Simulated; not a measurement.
# EuRuIn4Si2, PBE +U: a self-consistent calculation at fixed positions

Program: an electronic-structure code (development build), plane waves with its own PAW datasets. The cell is a known structure type with other elements put in, at an estimated volume. It was generated, and needn't be a real material.

## Input

Lengths are in Å, energies in eV and positions fractional. Keys for the starting density, mixing and convergence are left out.

```yaml
crystal:
  lattice:
    - [4.558095, 0.0, 0.0]
    - [0.0, 4.558095, 0.0]
    - [0.0, 0.0, 9.047427]
  atoms:
    - { symbol: Eu, position: [0.0, 0.0, 0.5] }
    - { symbol: Ru, position: [0.0, 0.0, 0.0] }
    - { symbol: In, position: [0.0, 0.5, 0.168] }
    - { symbol: In, position: [0.5, 0.0, 0.168] }
    - { symbol: In, position: [0.0, 0.5, 0.832] }
    - { symbol: In, position: [0.5, 0.0, 0.832] }
    - { symbol: Si, position: [0.5, 0.5, 0.3574] }
    - { symbol: Si, position: [0.5, 0.5, 0.6426] }
kpoints:
  mp_grid: { grid: [4, 4, 2], shift: [0.0, 0.0, 0.5] }
magnetization:
  spin_polarized: false
scf:
  occupations: { method: fermi_dirac }
hamiltonian:
  pseudopotentials: { kind: paw }
  xc: pbe
  hubbard:
    projectors: all-electron-ortho-atomic
    sites: [{ species: Eu, l: f, u_eff: 3.88 }]
basis:
  ecutwfc: 420
```

## Result

- Free energy: -38300.7862 eV per cell, -4787.5983 eV per atom (its zero depends on the PAW datasets)
- Energy extrapolated to zero smearing: -38300.6670 eV per cell
- Valence electrons: 93
- k-points at the start of the run: 16 (the crystal's symmetry wasn't imposed)
- Spin: not polarised

Electrons near each atom are the smooth valence density's integral over a sphere (radii in Å: Eu 1.40, Ru 1.40, In 1.40, Si 1.40). The spheres may overlap, only waves up to 11 Å⁻¹ are summed, and the values aren't ionic charges.

| Atom | Electrons |
|---|---|
| Eu 1 | 14.59 |
| Ru 2 | 15.23 |
| In 3 | 11.53 |
| In 4 | 11.53 |
| In 5 | 11.53 |
| In 6 | 11.53 |
| Si 7 | 3.15 |
| Si 8 | 3.15 |

Eigenvalues of the Hubbard occupation matrices (for one spin):

- Eu 1 4f: 0.00 0.01 0.01 0.28 1.00 1.00 1.00

Long-wave Fourier components of the smooth valence density, as its integral over the cell times exp(-iG·r), in electrons:

| h k l | d, Å | Re | Im |
|---|---|---|---|
| 0 0 1 | 9.047 | 18.9 | 0.00 |
| 0 1 0 | 4.558 | 20.9 | 0.00 |
| 1 0 0 | 4.558 | 20.9 | 0.00 |
| 0 0 2 | 4.524 | 4.02 | 0.00 |
| 0 1 1 | 4.071 | 2.77 | 0.00 |
| 0 1 -1 | 4.071 | 2.77 | 0.00 |
| 1 0 1 | 4.071 | 2.77 | 0.00 |
| 1 0 -1 | 4.071 | 2.77 | 0.00 |
| 1 1 0 | 3.223 | -9.08 | 0.00 |
| 1 -1 0 | 3.223 | -9.08 | 0.00 |
| 0 1 2 | 3.211 | 21.0 | 0.00 |
| 0 1 -2 | 3.211 | 21.0 | 0.00 |
| 1 0 2 | 3.211 | 21.0 | 0.00 |
| 1 0 -2 | 3.211 | 21.0 | 0.00 |

This state isn't known to be the ground state.
